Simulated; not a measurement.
# DyO6ReBa2, PBE: a self-consistent calculation at fixed positions

Program: an electronic-structure code (development build), plane waves with its own PAW datasets. The cell is a slab in vacuum. It was generated, and needn't be a real material.

## Input

Lengths are in Å, energies in eV and positions fractional. Keys for the starting density, mixing and convergence are left out.

```yaml
crystal:
  lattice:
    - [5.591123, 0.0, 0.0]
    - [-0.027225, -8.204339, 0.0]
    - [0.0, 0.0, 12.079983]
  atoms:
    - { symbol: Dy, position: [0.892928, 0.371783, 0.055937] }
    - { symbol: O, position: [0.883651, 0.115369, 0.07626] }
    - { symbol: O, position: [0.631006, 0.378735, 0.170509] }
    - { symbol: O, position: [0.848747, 0.616365, 0.054287] }
    - { symbol: O, position: [0.626703, 0.878897, 0.166774] }
    - { symbol: O, position: [0.114249, 0.839197, 0.185667] }
    - { symbol: O, position: [0.103793, 0.359387, 0.186646] }
    - { symbol: Re, position: [0.880539, 0.851612, 0.058174] }
    - { symbol: Ba, position: [0.368018, 0.114276, 0.066097] }
    - { symbol: Ba, position: [0.391702, 0.630448, 0.0568] }
kpoints:
  mp_grid: { grid: [3, 3, 1], shift: [0.5, 0.0, 0.0] }
magnetization:
  spin_polarized: false
scf:
  occupations: { method: fermi_dirac }
  lower_state_search: "off"
hamiltonian:
  pseudopotentials: { kind: paw }
  xc: pbe
basis:
  ecutwfc: 420
```

## Result

- Free energy: -36771.0705 eV per cell, -3677.1070 eV per atom (its zero depends on the PAW datasets)
- Energy extrapolated to zero smearing: -36770.6483 eV per cell
- Valence electrons: 91
- k-points at the start of the run: 5
- Spin: not polarised

Electrons near each atom are the smooth valence density's integral over a sphere (radii in Å: Dy 1.40, O 0.95, Re 1.40, Ba 1.40). The spheres may overlap, only waves up to 11 Å⁻¹ are summed, and the values aren't ionic charges.

| Atom | Electrons |
|---|---|
| Dy 1 | 18.72 |
| O 2 | 5.59 |
| O 3 | 5.50 |
| O 4 | 5.73 |
| O 5 | 5.52 |
| O 6 | 5.44 |
| O 7 | 5.49 |
| Re 8 | 13.74 |
| Ba 9 | 7.36 |
| Ba 10 | 7.39 |

Long-wave Fourier components of the smooth valence density, as its integral over the cell times exp(-iG·r), in electrons:

| h k l | d, Å | Re | Im |
|---|---|---|---|
| 0 0 1 | 12.080 | 69.4 | -45.1 |
| 0 1 0 | 8.204 | -4.69 | -1.45 |
| 0 1 1 | 6.787 | -5.38 | 0.00 |
| 0 1 -1 | 6.787 | -3.12 | -2.45 |
| 0 0 2 | 6.040 | 26.7 | -55.9 |
| 1 0 0 | 5.591 | 20.8 | 19.0 |
| 1 0 1 | 5.074 | 24.5 | 9.59 |
| 1 0 -1 | 5.074 | 11.1 | 25.8 |
| 0 1 2 | 4.864 | -5.57 | 0.96 |
| 0 1 -2 | 4.864 | -1.73 | -2.38 |
| 1 -1 0 | 4.627 | -4.40 | 0.16 |
| 1 1 0 | 4.613 | -2.56 | -7.21 |
| 1 -1 1 | 4.321 | -3.18 | 2.10 |
| 1 -1 -1 | 4.321 | -4.05 | -2.03 |

This state isn't known to be the ground state.
